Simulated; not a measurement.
# Ca2S2Br2, PBE with spin-orbit coupling: a self-consistent calculation at fixed positions

Program: an electronic-structure code (development build), plane waves with its own PAW datasets. The cell is a known structure type with other elements put in, at an estimated volume. It was generated, and needn't be a real material.

## Input

Lengths are in Å, energies in eV and positions fractional. Keys for the starting density, mixing and convergence are left out.

```yaml
crystal:
  lattice:
    - [4.244895, 0.0, 0.0]
    - [0.0, 4.244895, 0.0]
    - [0.0, 0.0, 7.562769]
  atoms:
    - { symbol: Ca, position: [0.0, 0.5, 0.146] }
    - { symbol: Ca, position: [0.5, 0.0, 0.854] }
    - { symbol: S, position: [0.0, 0.0, 0.0] }
    - { symbol: S, position: [0.5, 0.5, 0.0] }
    - { symbol: Br, position: [0.0, 0.5, 0.695] }
    - { symbol: Br, position: [0.5, 0.0, 0.305] }
kpoints:
  mp_grid: { grid: [4, 4, 3], shift: [0.5, 0.5, 0.0] }
magnetization:
  noncollinear: true
  spin_orbit: true
scf:
  occupations: { method: gaussian, width: 0.1317 }
hamiltonian:
  pseudopotentials: { kind: paw_fr }
  xc: pbe
basis:
  ecutwfc: 420
```

## Result

- Free energy: -11008.2636 eV per cell, -1834.7106 eV per atom (its zero depends on the PAW datasets)
- Energy extrapolated to zero smearing: -11008.2321 eV per cell
- Valence electrons: 46
- k-points at the start of the run: 6
- Spin: spinor wavefunctions, with every site's spin moment under 0.01 μB

Electrons near each atom are the smooth valence density's integral over a sphere (radii in Å: Ca 1.40, S 1.32, Br 1.40). The spheres may overlap, only waves up to 11 Å⁻¹ are summed, and the values aren't ionic charges.

| Atom | Electrons |
|---|---|
| Ca 1 | 9.03 |
| Ca 2 | 9.03 |
| S 3 | 5.60 |
| S 4 | 5.60 |
| Br 5 | 6.03 |
| Br 6 | 6.03 |

Long-wave Fourier components of the smooth valence density, as its integral over the cell times exp(-iG·r), in electrons:

| h k l | d, Å | Re | Im |
|---|---|---|---|
| 0 0 1 | 7.563 | 17.3 | 0.00 |
| 0 0 2 | 3.781 | -2.18 | 0.00 |
| 0 1 1 | 3.702 | 0.00 | 3.02 |
| 0 1 -1 | 3.702 | 0.00 | -3.02 |
| 1 0 1 | 3.702 | 0.00 | -3.02 |
| 1 0 -1 | 3.702 | 0.00 | 3.02 |
| 1 1 0 | 3.002 | -11.6 | 0.00 |
| 1 -1 0 | 3.002 | -11.6 | 0.00 |
| 0 1 2 | 2.824 | 0.00 | 13.8 |
| 0 1 -2 | 2.824 | 0.00 | -13.8 |
| 1 0 2 | 2.824 | 0.00 | -13.8 |
| 1 0 -2 | 2.824 | 0.00 | 13.8 |
| 1 1 1 | 2.790 | -0.16 | 0.00 |
| 1 1 -1 | 2.790 | -0.16 | 0.00 |

This state isn't known to be the ground state.
